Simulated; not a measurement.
# Pt3Pr, PBE: a self-consistent calculation at fixed positions

Program: an electronic-structure code (development build), plane waves with its own PAW datasets. The cell is a crystal's, with a point defect. It was generated, and needn't be a real material.

## Input

Lengths are in Å, energies in eV and positions fractional. Keys for the starting density, mixing and convergence are left out.

```yaml
crystal:
  lattice:
    - [4.05069, 0.000485, -0.008801]
    - [0.000485, 4.1571, -0.021988]
    - [-0.011149, -0.027856, 5.188566]
  atoms:
    - { symbol: Pt, position: [0.00347, 0.499839, 0.486479] }
    - { symbol: Pt, position: [0.510463, 0.003915, 0.496779] }
    - { symbol: Pr, position: [0.001022, 0.998961, 0.996329] }
    - { symbol: Pt, position: [0.509799, 0.509713, 0.102332] }
kpoints:
  mp_grid: { grid: [5, 4, 4], shift: [0.0, 0.0, 0.0] }
magnetization:
  spin_polarized: false
scf:
  occupations: { method: fermi_dirac }
  lower_state_search: "off"
hamiltonian:
  pseudopotentials: { kind: paw }
  xc: pbe
basis:
  ecutwfc: 420
```

## Result

- Free energy: -44505.3986 eV per cell, -11126.3497 eV per atom (its zero depends on the PAW datasets)
- Energy extrapolated to zero smearing: -44505.1826 eV per cell
- Valence electrons: 67
- k-points at the start of the run: 42
- Spin: not polarised

Electrons near each atom are the smooth valence density's integral over a sphere (radii in Å: Pt 1.40, Pr 1.40). The spheres may overlap, only waves up to 11 Å⁻¹ are summed, and the values aren't ionic charges.

| Atom | Electrons |
|---|---|
| Pt 1 | 16.77 |
| Pt 2 | 16.76 |
| Pr 3 | 10.38 |
| Pt 4 | 16.90 |

Long-wave Fourier components of the smooth valence density, as its integral over the cell times exp(-iG·r), in electrons:

| h k l | d, Å | Re | Im |
|---|---|---|---|
| 0 0 1 | 5.188 | -8.61 | -10.4 |
| 0 1 0 | 4.157 | -5.68 | 0.55 |
| 1 0 0 | 4.051 | -5.63 | 1.38 |
| 0 1 -1 | 3.261 | -3.60 | -6.90 |
| 0 1 1 | 3.227 | -2.77 | 8.67 |
| 1 0 -1 | 3.200 | -3.54 | -6.17 |
| 1 0 1 | 3.186 | -2.71 | 6.21 |
| 1 1 0 | 2.901 | -5.24 | -0.12 |
| 1 -1 0 | 2.901 | -5.19 | 0.60 |
| 0 0 2 | 2.594 | 25.5 | -6.78 |
| 1 1 -1 | 2.544 | 30.1 | 2.40 |
| 1 -1 1 | 2.537 | 29.5 | -4.96 |
| 1 -1 -1 | 2.527 | 29.3 | 3.67 |
| 1 1 1 | 2.521 | 28.5 | -6.13 |

This state isn't known to be the ground state.
